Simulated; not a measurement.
# Ge4Pt4Se4, r2SCAN: a self-consistent calculation at fixed positions

Program: an electronic-structure code (development build), plane waves with its own PAW datasets. The cell is a crystal's, with a point defect. It was generated, and needn't be a real material.

## Input

Lengths are in Å, energies in eV and positions fractional. Keys for the starting density, mixing and convergence are left out.

```yaml
crystal:
  lattice:
    - [6.05836, -0.028127, 0.065455]
    - [-0.028394, 6.217344, -0.045278]
    - [0.065204, -0.044681, 6.098492]
  atoms:
    - { symbol: Ge, position: [0.350825, 0.132726, 0.639836] }
    - { symbol: Ge, position: [0.59994, 0.8516, 0.084246] }
    - { symbol: Pt, position: [0.110443, 0.145779, 0.103203] }
    - { symbol: Ge, position: [0.883843, 0.871033, 0.631998] }
    - { symbol: Pt, position: [0.996044, 0.729876, 0.008564] }
    - { symbol: Pt, position: [0.98632, 0.271829, 0.502792] }
    - { symbol: Ge, position: [0.487579, 0.762358, 0.471281] }
    - { symbol: Pt, position: [0.514197, 0.256822, 0.016301] }
    - { symbol: Se, position: [0.630392, 0.38745, 0.409569] }
    - { symbol: Se, position: [0.363384, 0.613278, 0.867061] }
    - { symbol: Se, position: [0.885452, 0.361143, 0.870241] }
    - { symbol: Se, position: [0.128531, 0.620104, 0.401143] }
kpoints:
  mp_grid: { grid: [3, 3, 3], shift: [0.0, 0.5, 0.0] }
magnetization:
  spin_polarized: false
scf:
  occupations: { method: fermi_dirac }
  lower_state_search: "off"
hamiltonian:
  pseudopotentials: { kind: paw }
  xc: r2scan
basis:
  ecutwfc: 500
```

## Result

- Free energy: -89272.2684 eV per cell, -7439.3557 eV per atom (its zero depends on the PAW datasets)
- Energy extrapolated to zero smearing: -89272.1881 eV per cell
- Valence electrons: 192
- k-points at the start of the run: 14
- Spin: not polarised

Electrons near each atom are the smooth valence density's integral over a sphere (radii in Å: Ge 1.40, Pt 1.40, Se 1.40). The spheres may overlap, only waves up to 11 Å⁻¹ are summed, and the values aren't ionic charges.

| Atom | Electrons |
|---|---|
| Ge 1 | 12.85 |
| Ge 2 | 12.99 |
| Pt 3 | 17.00 |
| Ge 4 | 12.84 |
| Pt 5 | 17.11 |
| Pt 6 | 17.34 |
| Ge 7 | 13.09 |
| Pt 8 | 17.10 |
| Se 9 | 15.22 |
| Se 10 | 15.22 |
| Se 11 | 15.34 |
| Se 12 | 15.29 |

Long-wave Fourier components of the smooth valence density, as the integral over the cell of the density times exp(-iG·r), in electrons:

| h k l | d, Å | Re | Im |
|---|---|---|---|
| 0 1 0 | 6.217 | -11.1 | -7.06 |
| 0 0 1 | 6.097 | 6.04 | 3.52 |
| 1 0 0 | 6.057 | 8.67 | -3.58 |
| 0 1 -1 | 4.385 | 3.39 | -0.26 |
| 1 -1 0 | 4.358 | -4.98 | 2.12 |
| 1 0 1 | 4.344 | -2.09 | 2.08 |
| 0 1 1 | 4.322 | 6.34 | 0.79 |
| 1 1 0 | 4.319 | 2.56 | -4.30 |
| 1 0 -1 | 4.252 | -2.43 | -2.96 |
| 1 -1 1 | 3.589 | 3.94 | -9.50 |
| 1 1 1 | 3.533 | -6.21 | 12.7 |
| 1 1 -1 | 3.516 | -1.85 | 12.5 |
| 1 -1 -1 | 3.503 | 5.79 | -10.2 |
| 0 2 0 | 3.108 | -47.7 | 1.06 |

This state isn't known to be the ground state.
